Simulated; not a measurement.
# S2Tl, r2SCAN with spin-orbit coupling: a self-consistent calculation at fixed positions

Program: an electronic-structure code (development build), plane waves with its own PAW datasets. The cell is a crystal's, with a point defect. It was generated, and needn't be a real material.

## Input

Lengths are in Å, energies in eV and positions fractional. Keys for the starting density, mixing and convergence are left out.

```yaml
crystal:
  lattice:
    - [1.892719, 3.345122, 0.020888]
    - [-1.965643, 3.387224, 0.015341]
    - [-1.930843, 1.182668, 7.248862]
  atoms:
    - { symbol: S, position: [0.28725, 0.464927, 0.791185] }
    - { symbol: S, position: [0.725366, 0.542123, 0.209091] }
    - { symbol: Tl, position: [0.505667, 0.000998, 0.498522] }
kpoints:
  mp_grid: { grid: [6, 6, 3], shift: [0.0, 0.0, 0.5] }
magnetization:
  noncollinear: true
  spin_orbit: true
scf:
  occupations: { method: fermi_dirac }
hamiltonian:
  pseudopotentials: { kind: paw_fr }
  xc: r2scan
basis:
  ecutwfc: 500
```

## Result

- Free energy: -13234.2584 eV per cell, -4411.4195 eV per atom (its zero depends on the PAW datasets)
- Energy extrapolated to zero smearing: -13234.1970 eV per cell
- Valence electrons: 25
- k-points at the start of the run: 56
- Spin: spinor wavefunctions, with every site's spin moment under 0.01 μB

Electrons near each atom are the smooth valence density's integral over a sphere (radii in Å: S 1.32, Tl 1.40). The spheres may overlap, only waves up to 11 Å⁻¹ are summed, and the values aren't ionic charges.

| Atom | Electrons |
|---|---|
| S 1 | 4.85 |
| S 2 | 4.86 |
| Tl 3 | 11.04 |

Long-wave Fourier components of the smooth valence density, as its integral over the cell times exp(-iG·r), in electrons:

| h k l | d, Å | Re | Im |
|---|---|---|---|
| 0 0 1 | 7.245 | -8.66 | -0.11 |
| 0 0 2 | 3.623 | 2.26 | 0.16 |
| 0 1 1 | 3.340 | -7.69 | -0.02 |
| 1 1 0 | 3.320 | -7.83 | 0.33 |
| 1 0 0 | 3.282 | -8.61 | 0.31 |
| 1 1 1 | 3.225 | 1.85 | 0.11 |
| 0 1 0 | 3.224 | 1.88 | 0.08 |
| 1 0 -1 | 3.164 | 1.78 | -0.11 |
| 0 1 2 | 2.873 | 11.1 | -0.03 |
| 1 1 -1 | 2.847 | 10.9 | -0.60 |
| 1 0 1 | 2.841 | 10.6 | -0.34 |
| 1 1 2 | 2.675 | -7.73 | 0.25 |
| 0 1 -1 | 2.664 | -7.79 | 0.13 |
| 1 0 -2 | 2.626 | -6.99 | 0.36 |

A later search on this cell and these settings reached a lower state, so the state above isn't the ground state.
